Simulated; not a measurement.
# As4Ni8Ba, a composed functional: a self-consistent calculation at fixed positions

Program: an electronic-structure code (development build), plane waves with its own PAW datasets. The cell is a known structure type with other elements put in, then strained and with its atoms displaced. It was generated, and needn't be a real material.

## Input

Lengths are in Å, energies in eV and positions fractional. Keys for the starting density, mixing and convergence are left out.

```yaml
crystal:
  lattice:
    - [-0.000728, 0.024931, 3.85675]
    - [5.119206, -5.133419, 1.894657]
    - [5.047581, 5.061065, -1.896571]
  atoms:
    - { symbol: As, position: [0.410875, 0.812187, 0.650043] }
    - { symbol: As, position: [0.232952, 0.345358, 0.809214] }
    - { symbol: As, position: [0.581012, 0.186192, 0.339111] }
    - { symbol: As, position: [0.763933, 0.660176, 0.188332] }
    - { symbol: Ni, position: [0.662126, 0.552492, 0.889734] }
    - { symbol: Ni, position: [0.230064, 0.108973, 0.563795] }
    - { symbol: Ni, position: [0.350263, 0.438074, 0.108069] }
    - { symbol: Ni, position: [0.782079, 0.894372, 0.440769] }
    - { symbol: Ni, position: [0.363619, 0.649642, 0.378922] }
    - { symbol: Ni, position: [0.001884, 0.618379, 0.644289] }
    - { symbol: Ni, position: [0.637429, 0.352858, 0.617613] }
    - { symbol: Ni, position: [0.996993, 0.376542, 0.352299] }
    - { symbol: Ba, position: [0.009548, 0.99135, 0.004948] }
kpoints:
  mp_grid: { grid: [5, 3, 3], shift: [0.0, 0.5, 0.5] }
magnetization:
  spin_polarized: false
scf:
  occupations: { method: gaussian, width: 0.0961 }
  lower_state_search: "off"
hamiltonian:
  pseudopotentials: { kind: paw }
  xc: { exchange: b88, correlation: vwn5 }
basis:
  ecutwfc: 420
```

## Result

- Free energy: -72687.6370 eV per cell, -5591.3567 eV per atom (its zero depends on the PAW datasets)
- Energy extrapolated to zero smearing: -72687.6062 eV per cell
- Valence electrons: 214
- k-points at the start of the run: 23
- Spin: not polarised

Electrons near each atom are the smooth valence density's integral over a sphere (radii in Å: As 1.40, Ni 1.38, Ba 1.40). The spheres may overlap, only waves up to 11 Å⁻¹ are summed, and the values aren't ionic charges.

| Atom | Electrons |
|---|---|
| As 1 | 14.55 |
| As 2 | 14.54 |
| As 3 | 14.52 |
| As 4 | 14.48 |
| Ni 5 | 17.86 |
| Ni 6 | 17.88 |
| Ni 7 | 17.86 |
| Ni 8 | 17.89 |
| Ni 9 | 17.95 |
| Ni 10 | 17.92 |
| Ni 11 | 17.92 |
| Ni 12 | 17.89 |
| Ba 13 | 7.43 |

Long-wave Fourier components of the smooth valence density, as its integral over the cell times exp(-iG·r), in electrons:

| h k l | d, Å | Re | Im |
|---|---|---|---|
| 0 1 0 | 7.258 | -46.9 | -0.70 |
| 0 0 1 | 7.156 | -48.1 | -0.56 |
| 0 1 -1 | 5.109 | -23.5 | 0.54 |
| 0 1 1 | 5.083 | -22.1 | -1.70 |
| 0 2 0 | 3.629 | 1.45 | 2.02 |
| 1 0 0 | 3.623 | -14.0 | -0.12 |
| 1 0 -1 | 3.606 | -15.6 | -0.23 |
| 1 1 0 | 3.606 | -11.5 | 0.12 |
| 1 1 -1 | 3.593 | -13.4 | 0.93 |
| 0 0 2 | 3.578 | 1.16 | -1.76 |
| 0 2 -1 | 3.244 | 29.0 | -1.39 |
| 0 2 1 | 3.230 | 20.4 | 3.39 |
| 0 1 -2 | 3.216 | 19.5 | 1.93 |
| 0 1 2 | 3.203 | 27.8 | 0.80 |

This state isn't known to be the ground state.
